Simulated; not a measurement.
# N2SiF6Sc, a composed functional: a self-consistent calculation at fixed positions

Program: an electronic-structure code (development build), plane waves with its own PAW datasets. The cell is a crystal's, with a point defect. It was generated, and needn't be a real material.

## Input

Lengths are in Å, energies in eV and positions fractional. Keys for the starting density, mixing and convergence are left out.

```yaml
crystal:
  lattice:
    - [3.187366, 5.56321, -0.232093]
    - [-3.04413, 5.480513, -0.080806]
    - [-0.125444, -0.149794, 4.993406]
  atoms:
    - { symbol: "N", position: [0.288979, 0.381354, 0.331909] }
    - { symbol: "N", position: [0.633908, 0.676389, 0.656773] }
    - { symbol: Si, position: [0.991874, 0.983024, 0.076177] }
    - { symbol: F, position: [0.172874, 0.689566, 0.8124] }
    - { symbol: F, position: [0.141827, 0.124374, 0.786704] }
    - { symbol: F, position: [0.711751, 0.170057, 0.830205] }
    - { symbol: F, position: [0.874742, 0.235071, 0.205955] }
    - { symbol: F, position: [0.289508, 0.88141, 0.213719] }
    - { symbol: F, position: [0.853101, 0.877616, 0.208713] }
    - { symbol: Sc, position: [0.602821, 0.407227, 0.519091] }
kpoints:
  mp_grid: { grid: [4, 4, 4], shift: [0.5, 0.5, 0.5] }
magnetization:
  spin_polarized: false
scf:
  occupations: { method: fermi_dirac }
  lower_state_search: "off"
hamiltonian:
  pseudopotentials: { kind: paw }
  xc: { exchange: { pbe: 0.32, slater: 0.68 }, correlation: lyp }
total_charge: -1
basis:
  ecutwfc: 420
```

## Result

- Free energy: -8194.9689 eV per cell, -819.4969 eV per atom (its zero depends on the PAW datasets)
- Energy extrapolated to zero smearing: -8194.7642 eV per cell
- Valence electrons: 68
- k-points at the start of the run: 32
- Spin: not polarised

Electrons near each atom are the smooth valence density's integral over a sphere (radii in Å: N 1.02, Si 1.40, F 0.96, Sc 1.40). The spheres may overlap, only waves up to 11 Å⁻¹ are summed, and the values aren't ionic charges.

| Atom | Electrons |
|---|---|
| N 1 | 4.20 |
| N 2 | 4.38 |
| Si 3 | 7.21 |
| F 4 | 6.59 |
| F 5 | 6.57 |
| F 6 | 6.73 |
| F 7 | 6.88 |
| F 8 | 6.68 |
| F 9 | 6.80 |
| Sc 10 | 10.01 |

Long-wave Fourier components of the smooth valence density, as its integral over the cell times exp(-iG·r), in electrons:

| h k l | d, Å | Re | Im |
|---|---|---|---|
| 1 1 0 | 5.513 | 22.9 | -1.09 |
| 1 0 0 | 5.477 | 3.86 | 3.14 |
| 0 1 0 | 5.365 | 5.24 | -5.28 |
| 0 0 1 | 4.983 | 0.90 | -0.62 |
| 1 0 -1 | 3.823 | 10.8 | 0.36 |
| 1 1 -1 | 3.807 | -0.37 | 1.63 |
| 0 1 1 | 3.676 | 14.5 | -2.30 |
| 0 1 -1 | 3.627 | 11.9 | 7.10 |
| 1 1 1 | 3.596 | 1.81 | 3.58 |
| 1 0 1 | 3.562 | 12.9 | -6.84 |
| 2 1 0 | 3.199 | -6.25 | 7.32 |
| 1 2 0 | 3.132 | -4.64 | -10.2 |
| 1 -1 0 | 3.112 | 1.17 | -1.18 |
| 2 1 -1 | 2.788 | -2.35 | -3.76 |

This state isn't known to be the ground state.
